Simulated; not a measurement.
# Bi2Cl4Cu2S2, PBE: a self-consistent calculation at fixed positions

Program: an electronic-structure code (development build), plane waves with its own PAW datasets. The cell is strained, with displaced atoms. It was generated, and needn't be a real material.

## Input

Lengths are in Å, energies in eV and positions fractional. Keys for the starting density, mixing and convergence are left out.

```yaml
crystal:
  lattice:
    - [4.043661, -0.018997, -0.026584]
    - [2.05243, -6.516201, 0.019616]
    - [0.057583, 0.044253, -8.698297]
  atoms:
    - { symbol: Bi, position: [0.287299, 0.403054, 0.739323] }
    - { symbol: Bi, position: [0.689026, 0.63528, 0.231734] }
    - { symbol: Cl, position: [0.355079, 0.285188, 0.453045] }
    - { symbol: Cl, position: [0.651561, 0.701284, 0.937959] }
    - { symbol: Cl, position: [0.66958, 0.699409, 0.577576] }
    - { symbol: Cl, position: [0.347301, 0.302645, 0.06873] }
    - { symbol: Cu, position: [0.008646, 0.001017, 0.497037] }
    - { symbol: Cu, position: [0.004014, 0.011135, 0.010126] }
    - { symbol: S, position: [0.903557, 0.119956, 0.738735] }
    - { symbol: S, position: [0.070247, 0.899313, 0.254209] }
kpoints:
  mp_grid: { grid: [5, 3, 2], shift: [0.5, 0.0, 0.5] }
magnetization:
  spin_polarized: false
scf:
  occupations: { method: fermi_dirac, width: 0.1267 }
  lower_state_search: "off"
hamiltonian:
  pseudopotentials: { kind: paw }
  xc: pbe
basis:
  ecutwfc: 420
```

## Result

- Free energy: -44170.9499 eV per cell, -4417.0950 eV per atom (its zero depends on the PAW datasets)
- Energy extrapolated to zero smearing: -44170.9413 eV per cell
- Valence electrons: 108
- k-points at the start of the run: 15
- Spin: not polarised

Electrons near each atom are the smooth valence density's integral over a sphere (radii in Å: Bi 1.40, Cl 1.28, Cu 1.40, S 1.32). The spheres may overlap, only waves up to 11 Å⁻¹ are summed, and the values aren't ionic charges.

| Atom | Electrons |
|---|---|
| Bi 1 | 12.58 |
| Bi 2 | 12.62 |
| Cl 3 | 6.20 |
| Cl 4 | 6.20 |
| Cl 5 | 6.17 |
| Cl 6 | 6.16 |
| Cu 7 | 18.49 |
| Cu 8 | 18.28 |
| S 9 | 5.33 |
| S 10 | 5.43 |

Long-wave Fourier components of the smooth valence density, as its integral over the cell times exp(-iG·r), in electrons:

| h k l | d, Å | Re | Im |
|---|---|---|---|
| 0 0 1 | 8.697 | 0.01 | -0.53 |
| 0 1 0 | 6.506 | 17.6 | 0.26 |
| 0 1 -1 | 5.236 | -13.8 | 5.09 |
| 0 1 1 | 5.184 | 11.5 | -2.84 |
| 0 0 2 | 4.349 | 18.2 | -7.36 |
| 1 1 0 | 3.872 | 19.5 | -1.73 |
| 1 0 0 | 3.851 | 22.0 | -0.81 |
| 0 1 -2 | 3.633 | 36.0 | -4.89 |
| 0 1 2 | 3.599 | 35.9 | -1.81 |
| 1 1 1 | 3.550 | -10.4 | -3.39 |
| 1 0 1 | 3.542 | 7.60 | 1.41 |
| 1 1 -1 | 3.524 | 10.2 | -1.35 |
| 1 0 -1 | 3.501 | -8.96 | 2.24 |
| 0 2 0 | 3.253 | 19.9 | -3.34 |

This state isn't known to be the ground state.
